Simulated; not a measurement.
# YAu2Si2, a composed functional: a self-consistent calculation at fixed positions

Program: an electronic-structure code (development build), plane waves with its own PAW datasets. The cell is a known structure type with other elements put in, then strained and with its atoms displaced. It was generated, and needn't be a real material.

## Input

Lengths are in Å, energies in eV and positions fractional. Keys for the starting density, mixing and convergence are left out.

```yaml
crystal:
  lattice:
    - [-0.014333, 4.289905, 0.013707]
    - [4.419086, -0.014333, 0.03409]
    - [2.161708, 2.121434, -5.152237]
  atoms:
    - { symbol: "Y", position: [0.994286, 0.002239, 0.003518] }
    - { symbol: Au, position: [0.731297, 0.250806, 0.504114] }
    - { symbol: Au, position: [0.263051, 0.749726, 0.503641] }
    - { symbol: Si, position: [0.376664, 0.379727, 0.245959] }
    - { symbol: Si, position: [0.639444, 0.630084, 0.750996] }
kpoints:
  mp_grid: { grid: [5, 5, 4], shift: [0.0, 0.5, 0.0] }
magnetization:
  spin_polarized: false
scf:
  occupations: { method: gaussian, width: 0.138 }
  lower_state_search: "off"
hamiltonian:
  pseudopotentials: { kind: paw }
  xc: { exchange: r2scan, correlation: pbe }
basis:
  ecutwfc: 500
```

## Result

- Free energy: -31463.2292 eV per cell, -6292.6458 eV per atom (its zero depends on the PAW datasets)
- Energy extrapolated to zero smearing: -31463.2232 eV per cell
- Valence electrons: 57
- k-points at the start of the run: 51
- Spin: not polarised

Electrons near each atom are the smooth valence density's integral over a sphere (radii in Å: Y 1.40, Au 1.40, Si 1.40). The spheres may overlap, only waves up to 11 Å⁻¹ are summed, and the values aren't ionic charges.

| Atom | Electrons |
|---|---|
| Y 1 | 8.67 |
| Au 2 | 18.05 |
| Au 3 | 18.06 |
| Si 4 | 3.47 |
| Si 5 | 3.51 |

Long-wave Fourier components of the smooth valence density, as its integral over the cell times exp(-iG·r), in electrons:

| h k l | d, Å | Re | Im |
|---|---|---|---|
| 0 0 1 | 5.176 | -23.7 | 0.60 |
| 0 1 0 | 4.087 | 3.96 | -0.01 |
| 0 1 1 | 4.041 | 4.12 | -0.19 |
| 1 0 0 | 3.972 | 1.29 | 0.33 |
| 1 0 1 | 3.954 | 6.65 | 0.20 |
| 1 -1 0 | 3.088 | -16.4 | -0.25 |
| 1 1 1 | 3.068 | -16.4 | 0.03 |
| 0 1 -1 | 2.740 | 5.72 | 0.00 |
| 0 1 2 | 2.699 | 5.32 | -0.27 |
| 1 0 -1 | 2.697 | 7.66 | 0.29 |
| 1 0 2 | 2.680 | 3.32 | 0.00 |
| 1 -1 1 | 2.659 | 25.3 | 0.02 |
| 1 1 0 | 2.657 | 25.1 | 0.44 |
| 1 -1 -1 | 2.645 | 24.9 | 1.23 |

This state isn't known to be the ground state.
